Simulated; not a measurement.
# CaO, PBE: a self-consistent calculation at fixed positions

Program: an electronic-structure code (development build), plane waves with its own PAW datasets. The cell matches entry 1000044 of the Crystallography Open Database, at 1.097 times its volume per atom.

## Input

Lengths are in Å, energies in eV and positions fractional. Keys for the starting density, mixing and convergence are left out.

```yaml
crystal:
  lattice:
    - [0.0, 2.474563, 2.474563]
    - [2.474563, 0.0, 2.474563]
    - [2.474563, 2.474563, 0.0]
  atoms:
    - { symbol: Ca, position: [0.0, 0.0, 0.0] }
    - { symbol: O, position: [0.5, 0.5, 0.5] }
kpoints:
  mp_grid: { grid: [6, 6, 6], shift: [0.0, 0.0, 0.0] }
magnetization:
  spin_polarized: false
scf:
  occupations: { method: fermi_dirac }
  lower_state_search: "off"
hamiltonian:
  pseudopotentials: { kind: paw }
  xc: pbe
basis:
  ecutwfc: 420
```

## Result

- Free energy: -2387.6766 eV per cell, -1193.8383 eV per atom (its zero depends on the PAW datasets)
- Energy extrapolated to zero smearing: -2387.6766 eV per cell
- Valence electrons: 16
- k-points at the start of the run: 16
- Spin: not polarised

Electrons near each atom are the smooth valence density's integral over a sphere (radii in Å: Ca 1.40, O 0.95). The spheres may overlap, only waves up to 11 Å⁻¹ are summed, and the values aren't ionic charges.

| Atom | Electrons |
|---|---|
| Ca 1 | 8.54 |
| O 2 | 5.62 |

Long-wave Fourier components of the smooth valence density, as its integral over the cell times exp(-iG·r), in electrons:

| h k l | d, Å | Re | Im |
|---|---|---|---|
| 0 0 1 | 2.857 | 0.99 | 0.00 |
| 0 1 0 | 2.857 | 0.99 | 0.00 |
| 1 0 0 | 2.857 | 0.99 | 0.00 |
| 1 1 1 | 2.857 | 0.99 | 0.00 |
| 0 1 1 | 2.475 | 8.66 | 0.00 |
| 1 0 1 | 2.475 | 8.66 | 0.00 |
| 1 1 0 | 2.475 | 8.66 | 0.00 |
| 0 1 -1 | 1.750 | 5.22 | 0.00 |
| 1 0 -1 | 1.750 | 5.22 | 0.00 |
| 1 1 2 | 1.750 | 5.22 | 0.00 |
| 1 2 1 | 1.750 | 5.22 | 0.00 |
| 1 -1 0 | 1.750 | 5.22 | 0.00 |
| 2 1 1 | 1.750 | 5.22 | 0.00 |
| 0 1 2 | 1.492 | 0.27 | 0.00 |

This state isn't known to be the ground state.
